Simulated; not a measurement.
# Li2V2O4, r2SCAN: a self-consistent calculation at fixed positions

Program: an electronic-structure code (development build), plane waves with its own PAW datasets. The cell is a known structure type with other elements put in, at an estimated volume. It was generated, and needn't be a real material.

## Input

Lengths are in Å, energies in eV and positions fractional. Keys for the starting density, mixing and convergence are left out.

```yaml
crystal:
  lattice:
    - [1.32640677, 2.29740392, 0.0]
    - [-1.32640677, 2.29740392, 0.0]
    - [0.0, -3.0632059, 9.79234326]
  atoms:
    - { symbol: Li, position: [0.0, 0.0, 0.0] }
    - { symbol: Li, position: [0.0, 0.0, 0.5] }
    - { symbol: V, position: [0.5, 0.5, 0.25], spin: 2.0 }
    - { symbol: V, position: [0.5, 0.5, 0.75], spin: -2.0 }
    - { symbol: O, position: [0.228, 0.228, 0.342] }
    - { symbol: O, position: [0.228, 0.228, 0.842] }
    - { symbol: O, position: [0.772, 0.772, 0.158] }
    - { symbol: O, position: [0.772, 0.772, 0.658] }
kpoints:
  mp_grid: { grid: [8, 8, 2], shift: [0.0, 0.0, 0.0] }
magnetization:
  spin_polarized: true
scf:
  occupations: { method: fermi_dirac }
hamiltonian:
  pseudopotentials: { kind: paw }
  xc: r2scan
basis:
  ecutwfc: 500
```

## Result

- Free energy: -8521.0325 eV per cell, -1065.1291 eV per atom (its zero depends on the PAW datasets)
- Energy extrapolated to zero smearing: -8520.9766 eV per cell
- Valence electrons: 56
- k-points at the start of the run: 42
- Spin: collinear
- Total spin moment of the cell: about 0.0 μB

Electrons near each atom are the smooth valence density's integral over a sphere (radii in Å: Li 1.40, V 1.40, O 0.95). The spheres may overlap, only waves up to 11 Å⁻¹ are summed, and the values aren't ionic charges. The spin moments are the program's own, from other spheres that don't overlap.

| Atom | Electrons | Spin moment, μB |
|---|---|---|
| Li 1 | 3.22 | 0.00 |
| Li 2 | 3.22 | 0.00 |
| V 3 | 15.88 | 1.28 |
| V 4 | 15.88 | -1.28 |
| O 5 | 6.10 | 0.06 |
| O 6 | 6.10 | -0.06 |
| O 7 | 6.10 | 0.06 |
| O 8 | 6.10 | -0.06 |

Long-wave Fourier components of the smooth valence density, as its integral over the cell times exp(-iG·r), in electrons:

| h k l | d, Å | Re | Im |
|---|---|---|---|
| 0 0 2 | 4.896 | -25.6 | 0.00 |
| 0 0 4 | 2.448 | 6.96 | 0.00 |
| 1 1 -2 | 2.270 | -8.10 | 0.00 |
| 0 1 0 | 2.270 | -8.10 | 0.00 |
| 1 0 0 | 2.270 | -8.10 | 0.00 |
| 0 1 -2 | 2.193 | 2.56 | 0.00 |
| 1 0 -2 | 2.193 | 2.56 | 0.00 |
| 1 1 0 | 2.193 | 2.56 | 0.00 |
| 0 1 2 | 1.948 | 24.4 | 0.00 |
| 1 0 2 | 1.948 | 24.4 | 0.00 |
| 1 1 -4 | 1.948 | 24.4 | 0.00 |
| 0 1 -4 | 1.810 | -0.58 | 0.00 |
| 1 0 -4 | 1.810 | -0.58 | 0.00 |
| 1 1 2 | 1.810 | -0.58 | 0.00 |

This state isn't known to be the ground state.
